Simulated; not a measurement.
# Br2N2Ti2, r2SCANh: a self-consistent calculation at fixed positions

Program: an electronic-structure code (development build), plane waves with its own PAW datasets. The cell is a known structure type with other elements put in, at an estimated volume. It was generated, and needn't be a real material.

## Input

Lengths are in Å, energies in eV and positions fractional. Keys for the starting density, mixing and convergence are left out.

```yaml
crystal:
  lattice:
    - [4.00707, 0.0, 0.0]
    - [0.0, 3.315985, 0.0]
    - [0.0, 0.0, 7.941876]
  atoms:
    - { symbol: Br, position: [0.0, 0.0, 0.33] }
    - { symbol: Br, position: [0.5, 0.5, 0.67] }
    - { symbol: "N", position: [0.0, 0.0, 0.95] }
    - { symbol: "N", position: [0.5, 0.5, 0.05] }
    - { symbol: Ti, position: [0.0, 0.5, 0.1] }
    - { symbol: Ti, position: [0.5, 0.0, 0.9] }
kpoints:
  mp_grid: { grid: [3, 3, 1], shift: [0, 0, 0] }
magnetization:
  spin_polarized: false
scf:
  occupations: { method: fermi_dirac, width: 0.0208 }
hamiltonian:
  pseudopotentials: { kind: paw }
  xc: r2scanh
basis:
  ecutwfc: 500
```

## Result

The hybrid ran on the mesh above. Its free energy and density were then corrected to a 5×5×3 mesh, by adding the change that an r2SCAN run showed between the two meshes.

- Free energy: -11371.5723 eV per cell, -1895.2621 eV per atom (its zero depends on the PAW datasets)
- Valence electrons: 48
- k-points at the start of the run: 4
- Spin: not polarised

Electrons near each atom are the smooth valence density's integral over a sphere (radii in Å: Br 1.40, N 1.02, Ti 1.40). The spheres may overlap, only waves up to 11 Å⁻¹ are summed, and the values aren't ionic charges.

| Atom | Electrons |
|---|---|
| Br 1 | 6.23 |
| Br 2 | 6.23 |
| N 3 | 5.00 |
| N 4 | 5.00 |
| Ti 5 | 11.45 |
| Ti 6 | 11.45 |

Long-wave Fourier components of the smooth valence density, as its integral over the cell times exp(-iG·r), in electrons:

| h k l | d, Å | Re | Im |
|---|---|---|---|
| 0 0 1 | 7.942 | 20.8 | 0.00 |
| 0 0 2 | 3.971 | 7.42 | 0.00 |
| 1 0 1 | 3.578 | 0.00 | -13.6 |
| 1 0 -1 | 3.578 | 0.00 | 13.6 |
| 0 1 1 | 3.060 | 0.00 | 5.41 |
| 0 1 -1 | 3.060 | 0.00 | -5.41 |
| 1 0 2 | 2.821 | 0.00 | -4.87 |
| 1 0 -2 | 2.821 | 0.00 | 4.87 |
| 0 0 3 | 2.647 | 4.15 | 0.00 |
| 1 1 0 | 2.555 | -2.42 | 0.00 |
| 1 -1 0 | 2.555 | -2.42 | 0.00 |
| 0 1 2 | 2.545 | 0.00 | 18.6 |
| 0 1 -2 | 2.545 | 0.00 | -18.6 |
| 1 1 1 | 2.432 | -5.88 | 0.00 |

This state isn't known to be the ground state.
